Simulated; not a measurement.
# Ta2C, PBE: a self-consistent calculation at fixed positions

Program: an electronic-structure code (development build), plane waves with its own PAW datasets. The cell matches entry 8101059 of the Crystallography Open Database, at 0.995 times its volume per atom.

## Input

Lengths are in Å, energies in eV and positions fractional. Keys for the starting density, mixing and convergence are left out.

```yaml
crystal:
  lattice:
    - [3.100994, 0.0, 0.0]
    - [-1.550497, 2.685541, 0.0]
    - [0.0, 0.0, 4.938587]
  atoms:
    - { symbol: Ta, position: [0.3333, 0.6667, 0.25201] }
    - { symbol: Ta, position: [0.6667, 0.3333, 0.74799] }
    - { symbol: C, position: [0.0, 0.0, 0.0] }
kpoints:
  mp_grid: { grid: [7, 7, 4], shift: [0.0, 0.0, 0.5] }
magnetization:
  spin_polarized: false
scf:
  occupations: { method: fermi_dirac }
  lower_state_search: "off"
hamiltonian:
  pseudopotentials: { kind: paw }
  xc: pbe
basis:
  ecutwfc: 420
```

## Result

- Free energy: -20117.2916 eV per cell, -6705.7639 eV per atom (its zero depends on the PAW datasets)
- Energy extrapolated to zero smearing: -20117.2780 eV per cell
- Valence electrons: 30
- k-points at the start of the run: 56
- Spin: not polarised

Electrons near each atom are the smooth valence density's integral over a sphere (radii in Å: Ta 1.40, C 1.06). The spheres may overlap, only waves up to 11 Å⁻¹ are summed, and the values aren't ionic charges.

| Atom | Electrons |
|---|---|
| Ta 1 | 11.45 |
| Ta 2 | 11.45 |
| C 3 | 4.18 |

Long-wave Fourier components of the smooth valence density, as its integral over the cell times exp(-iG·r), in electrons:

| h k l | d, Å | Re | Im |
|---|---|---|---|
| 0 0 1 | 4.939 | 2.99 | 0.00 |
| 0 1 0 | 2.686 | -3.58 | 0.00 |
| 1 0 0 | 2.686 | -3.58 | 0.00 |
| 1 -1 0 | 2.686 | -3.59 | 0.00 |
| 0 0 2 | 2.469 | -8.08 | 0.00 |
| 0 1 1 | 2.359 | 9.83 | 0.00 |
| 0 1 -1 | 2.359 | -6.24 | 0.00 |
| 1 0 1 | 2.359 | -6.24 | 0.00 |
| 1 0 -1 | 2.359 | 9.83 | 0.00 |
| 1 -1 1 | 2.359 | 9.83 | 0.00 |
| 1 -1 -1 | 2.359 | -6.24 | 0.00 |
| 0 1 2 | 1.818 | 3.71 | 0.00 |
| 0 1 -2 | 1.818 | 3.76 | 0.00 |
| 1 0 2 | 1.818 | 3.76 | 0.00 |

This state isn't known to be the ground state.
